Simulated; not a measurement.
# GeCa2Cl6, r2SCAN: a self-consistent calculation at fixed positions

Program: an electronic-structure code (development build), plane waves with its own PAW datasets. The cell is a known structure type with other elements put in, at an estimated volume, with no exact symmetry. It was generated, and needn't be a real material.

## Input

Lengths are in Å, energies in eV and positions fractional. Keys for the starting density, mixing and convergence are left out.

```yaml
crystal:
  lattice:
    - [-0.02945958, 4.71000256, 4.69966422]
    - [4.72008049, -0.03893888, 4.70914353]
    - [4.71344069, 4.71284406, -0.03230008]
  atoms:
    - { symbol: Ge, position: [0.002077, 0.991014, 0.006265] }
    - { symbol: Ca, position: [0.258999, 0.229796, 0.256653] }
    - { symbol: Ca, position: [0.722776, 0.757661, 0.760069] }
    - { symbol: Cl, position: [0.768056, 0.220565, 0.25859] }
    - { symbol: Cl, position: [0.223843, 0.752117, 0.265406] }
    - { symbol: Cl, position: [0.297427, 0.756603, 0.694666] }
    - { symbol: Cl, position: [0.727941, 0.26773, 0.760358] }
    - { symbol: Cl, position: [0.268328, 0.235006, 0.740846] }
    - { symbol: Cl, position: [0.778121, 0.724376, 0.206894] }
kpoints:
  mp_grid: { grid: [4, 4, 4], shift: [0.0, 0.0, 0.0] }
magnetization:
  spin_polarized: false
scf:
  occupations: { method: fermi_dirac }
  lower_state_search: "off"
hamiltonian:
  pseudopotentials: { kind: paw }
  xc: r2scan
basis:
  ecutwfc: 500
```

## Result

- Free energy: -14461.7836 eV per cell, -1606.8648 eV per atom (its zero depends on the PAW datasets)
- Energy extrapolated to zero smearing: -14461.7824 eV per cell
- Valence electrons: 76
- k-points at the start of the run: 36
- Spin: not polarised

Electrons near each atom are the smooth valence density's integral over a sphere (radii in Å: Ge 1.40, Ca 1.40, Cl 1.28). The spheres may overlap, only waves up to 11 Å⁻¹ are summed, and the values aren't ionic charges.

| Atom | Electrons |
|---|---|
| Ge 1 | 13.21 |
| Ca 2 | 8.13 |
| Ca 3 | 8.14 |
| Cl 4 | 6.31 |
| Cl 5 | 6.31 |
| Cl 6 | 6.25 |
| Cl 7 | 6.27 |
| Cl 8 | 6.28 |
| Cl 9 | 6.30 |

Long-wave Fourier components of the smooth valence density, as its integral over the cell times exp(-iG·r), in electrons:

| h k l | d, Å | Re | Im |
|---|---|---|---|
| 0 1 0 | 5.480 | 13.9 | 0.83 |
| 0 0 1 | 5.470 | 11.0 | -0.44 |
| 1 0 0 | 5.465 | 9.77 | -0.12 |
| 1 1 1 | 5.420 | 11.7 | -0.02 |
| 0 1 1 | 4.731 | 7.71 | -0.33 |
| 1 0 1 | 4.731 | 8.03 | -1.85 |
| 1 1 0 | 4.720 | 7.70 | -1.22 |
| 1 -1 0 | 3.358 | 13.9 | -2.23 |
| 0 1 -1 | 3.356 | 13.5 | 1.59 |
| 1 0 -1 | 3.350 | 14.9 | 8.67 |
| 1 2 1 | 3.334 | 14.3 | -1.66 |
| 1 1 2 | 3.333 | 13.6 | 1.38 |
| 2 1 1 | 3.327 | 13.7 | -1.71 |
| 1 -1 1 | 2.864 | 9.36 | -1.13 |

This state isn't known to be the ground state.
